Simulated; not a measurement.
# GeCs4, r2SCAN with spin-orbit coupling: a self-consistent calculation at fixed positions

Program: an electronic-structure code (development build), plane waves with its own PAW datasets. The cell is a known structure type with other elements put in, at an estimated volume. It was generated, and needn't be a real material.

## Input

Lengths are in Å, energies in eV and positions fractional. Keys for the starting density, mixing and convergence are left out.

```yaml
crystal:
  lattice:
    - [0.0, 5.915711, 0.0]
    - [5.915711, 0.0, 0.0]
    - [2.957856, 2.957856, -5.791554]
  atoms:
    - { symbol: Ge, position: [0.0, 0.0, 0.0] }
    - { symbol: Cs, position: [0.237, 0.237, 0.526] }
    - { symbol: Cs, position: [0.763, 0.763, 0.474] }
    - { symbol: Cs, position: [0.5, 0.0, 0.0] }
    - { symbol: Cs, position: [0.0, 0.5, 0.0] }
kpoints:
  mp_grid: { grid: [4, 4, 3], shift: [0.5, 0.5, 0.0] }
magnetization:
  noncollinear: true
  spin_orbit: true
scf:
  occupations: { method: fermi_dirac }
hamiltonian:
  pseudopotentials: { kind: paw_fr }
  xc: r2scan
basis:
  ecutwfc: 500
```

## Result

- Free energy: -26987.0719 eV per cell, -5397.4144 eV per atom (its zero depends on the PAW datasets)
- Energy extrapolated to zero smearing: -26986.9805 eV per cell
- Valence electrons: 50
- k-points at the start of the run: 16
- Spin: spinor wavefunctions, with every site's spin moment under 0.01 μB

Electrons near each atom are the smooth valence density's integral over a sphere (radii in Å: Ge 1.40, Cs 1.40). The spheres may overlap, only waves up to 11 Å⁻¹ are summed, and the values aren't ionic charges.

| Atom | Electrons |
|---|---|
| Ge 1 | 13.29 |
| Cs 2 | 6.76 |
| Cs 3 | 6.76 |
| Cs 4 | 6.77 |
| Cs 5 | 6.77 |

Long-wave Fourier components of the smooth valence density, as its integral over the cell times exp(-iG·r), in electrons:

| h k l | d, Å | Re | Im |
|---|---|---|---|
| 0 0 1 | 5.792 | 13.0 | 0.00 |
| 0 1 0 | 5.268 | 13.5 | 0.00 |
| 0 1 1 | 5.268 | 13.5 | 0.00 |
| 1 0 0 | 5.268 | 13.5 | 0.00 |
| 1 0 1 | 5.268 | 13.5 | 0.00 |
| 1 1 1 | 4.183 | 11.6 | 0.00 |
| 1 -1 0 | 4.183 | 11.6 | 0.00 |
| 1 1 0 | 3.391 | -4.18 | 0.00 |
| 1 1 2 | 3.391 | -4.18 | 0.00 |
| 1 -1 1 | 3.391 | -4.18 | 0.00 |
| 1 -1 -1 | 3.391 | -4.18 | 0.00 |
| 0 1 2 | 3.233 | 8.69 | 0.00 |
| 0 1 -1 | 3.233 | 8.69 | 0.00 |
| 1 0 2 | 3.233 | 8.69 | 0.00 |

This state isn't known to be the ground state.
